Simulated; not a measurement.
# Cs2Cr2Cl6, PBE: a self-consistent calculation at fixed positions

Program: an electronic-structure code (development build), plane waves with its own PAW datasets. The cell is strained, with displaced atoms. It was generated, and needn't be a real material.

## Input

Lengths are in Å, energies in eV and positions fractional. Keys for the starting density, mixing and convergence are left out.

```yaml
crystal:
  lattice:
    - [3.321782, 6.087287, 0.084348]
    - [-3.847147, 6.390606, 0.147996]
    - [-0.054596, 0.115065, 6.419148]
  atoms:
    - { symbol: Cs, position: [0.332148, 0.340237, 0.761904] }
    - { symbol: Cs, position: [0.661691, 0.677426, 0.26403] }
    - { symbol: Cr, position: [0.007108, 0.991253, 0.989322] }
    - { symbol: Cr, position: [0.026113, 0.986049, 0.506288] }
    - { symbol: Cl, position: [0.158381, 0.684934, 0.278806] }
    - { symbol: Cl, position: [0.307955, 0.843603, 0.783889] }
    - { symbol: Cl, position: [0.155401, 0.16427, 0.283015] }
    - { symbol: Cl, position: [0.851977, 0.301242, 0.777512] }
    - { symbol: Cl, position: [0.67821, 0.170638, 0.278891] }
    - { symbol: Cl, position: [0.842416, 0.838443, 0.774447] }
kpoints:
  mp_grid: { grid: [3, 3, 3], shift: [0.0, 0.0, 0.0] }
magnetization:
  spin_polarized: false
scf:
  occupations: { method: fermi_dirac }
  lower_state_search: "off"
hamiltonian:
  pseudopotentials: { kind: paw }
  xc: pbe
basis:
  ecutwfc: 420
```

## Result

- Free energy: -24584.3330 eV per cell, -2458.4333 eV per atom (its zero depends on the PAW datasets)
- Energy extrapolated to zero smearing: -24584.0825 eV per cell
- Valence electrons: 88
- k-points at the start of the run: 14
- Spin: not polarised

Electrons near each atom are the smooth valence density's integral over a sphere (radii in Å: Cs 1.40, Cr 1.40, Cl 1.28). The spheres may overlap, only waves up to 11 Å⁻¹ are summed, and the values aren't ionic charges.

| Atom | Electrons |
|---|---|
| Cs 1 | 6.68 |
| Cs 2 | 6.69 |
| Cr 3 | 13.16 |
| Cr 4 | 13.05 |
| Cl 5 | 6.21 |
| Cl 6 | 6.30 |
| Cl 7 | 6.22 |
| Cl 8 | 6.23 |
| Cl 9 | 6.19 |
| Cl 10 | 6.21 |

Long-wave Fourier components of the smooth valence density, as its integral over the cell times exp(-iG·r), in electrons:

| h k l | d, Å | Re | Im |
|---|---|---|---|
| 0 1 0 | 6.436 | 26.7 | 1.58 |
| 0 0 1 | 6.415 | -0.31 | 1.32 |
| 1 1 0 | 6.219 | 26.9 | -0.46 |
| 1 0 0 | 5.985 | 26.5 | -3.05 |
| 0 1 1 | 4.618 | 1.39 | 2.12 |
| 1 1 1 | 4.547 | -1.36 | 1.85 |
| 0 1 -1 | 4.473 | -1.07 | -1.06 |
| 1 1 -1 | 4.388 | 1.79 | -1.35 |
| 1 0 1 | 4.386 | 1.56 | 3.90 |
| 1 0 -1 | 4.367 | -1.42 | -0.27 |
| 1 2 0 | 3.725 | 20.7 | -0.77 |
| 1 -1 0 | 3.575 | 19.9 | -3.03 |
| 2 1 0 | 3.463 | 19.5 | -3.51 |
| 1 2 1 | 3.278 | 0.51 | 1.65 |

This state isn't known to be the ground state.
